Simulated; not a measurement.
# ScY3, r2SCAN: a self-consistent calculation at fixed positions

Program: an electronic-structure code (development build), plane waves with its own PAW datasets. The cell is a known structure type with other elements put in, at an estimated volume. It was generated, and needn't be a real material.

## Input

Lengths are in Å, energies in eV and positions fractional. Keys for the starting density, mixing and convergence are left out.

```yaml
crystal:
  lattice:
    - [4.536701, 0.0, 0.0]
    - [0.0, 4.536701, 0.0]
    - [0.0, 0.0, 4.536701]
  atoms:
    - { symbol: Sc, position: [0.0, 0.0, 0.0] }
    - { symbol: "Y", position: [0.0, 0.5, 0.5] }
    - { symbol: "Y", position: [0.5, 0.0, 0.5] }
    - { symbol: "Y", position: [0.5, 0.5, 0.0] }
kpoints:
  mp_grid: { grid: [4, 4, 4], shift: [0.0, 0.0, 0.0] }
magnetization:
  spin_polarized: false
scf:
  occupations: { method: gaussian, width: 0.0123 }
  lower_state_search: "off"
hamiltonian:
  pseudopotentials: { kind: paw }
  xc: r2scan
basis:
  ecutwfc: 500
```

## Result

- Free energy: -13718.0336 eV per cell, -3429.5084 eV per atom (its zero depends on the PAW datasets)
- Energy extrapolated to zero smearing: -13718.0328 eV per cell
- Valence electrons: 44
- k-points at the start of the run: 10
- Spin: not polarised

Electrons near each atom are the smooth valence density's integral over a sphere (radii in Å: Sc 1.40, Y 1.40). The spheres may overlap, only waves up to 11 Å⁻¹ are summed, and the values aren't ionic charges.

| Atom | Electrons |
|---|---|
| Sc 1 | 9.65 |
| Y 2 | 9.17 |
| Y 3 | 9.17 |
| Y 4 | 9.17 |

Long-wave Fourier components of the smooth valence density, as its integral over the cell times exp(-iG·r), in electrons:

| h k l | d, Å | Re | Im |
|---|---|---|---|
| 0 0 1 | 4.537 | 0.70 | 0.00 |
| 0 1 0 | 4.537 | 0.70 | 0.00 |
| 1 0 0 | 4.537 | 0.70 | 0.00 |
| 0 1 1 | 3.208 | 0.99 | 0.00 |
| 0 1 -1 | 3.208 | 0.99 | 0.00 |
| 1 0 1 | 3.208 | 0.99 | 0.00 |
| 1 0 -1 | 3.208 | 0.99 | 0.00 |
| 1 1 0 | 3.208 | 0.99 | 0.00 |
| 1 -1 0 | 3.208 | 0.99 | 0.00 |
| 1 1 1 | 2.619 | 18.7 | 0.00 |
| 1 1 -1 | 2.619 | 18.7 | 0.00 |
| 1 -1 1 | 2.619 | 18.7 | 0.00 |
| 1 -1 -1 | 2.619 | 18.7 | 0.00 |
| 0 0 2 | 2.268 | 15.6 | 0.00 |

This state isn't known to be the ground state.
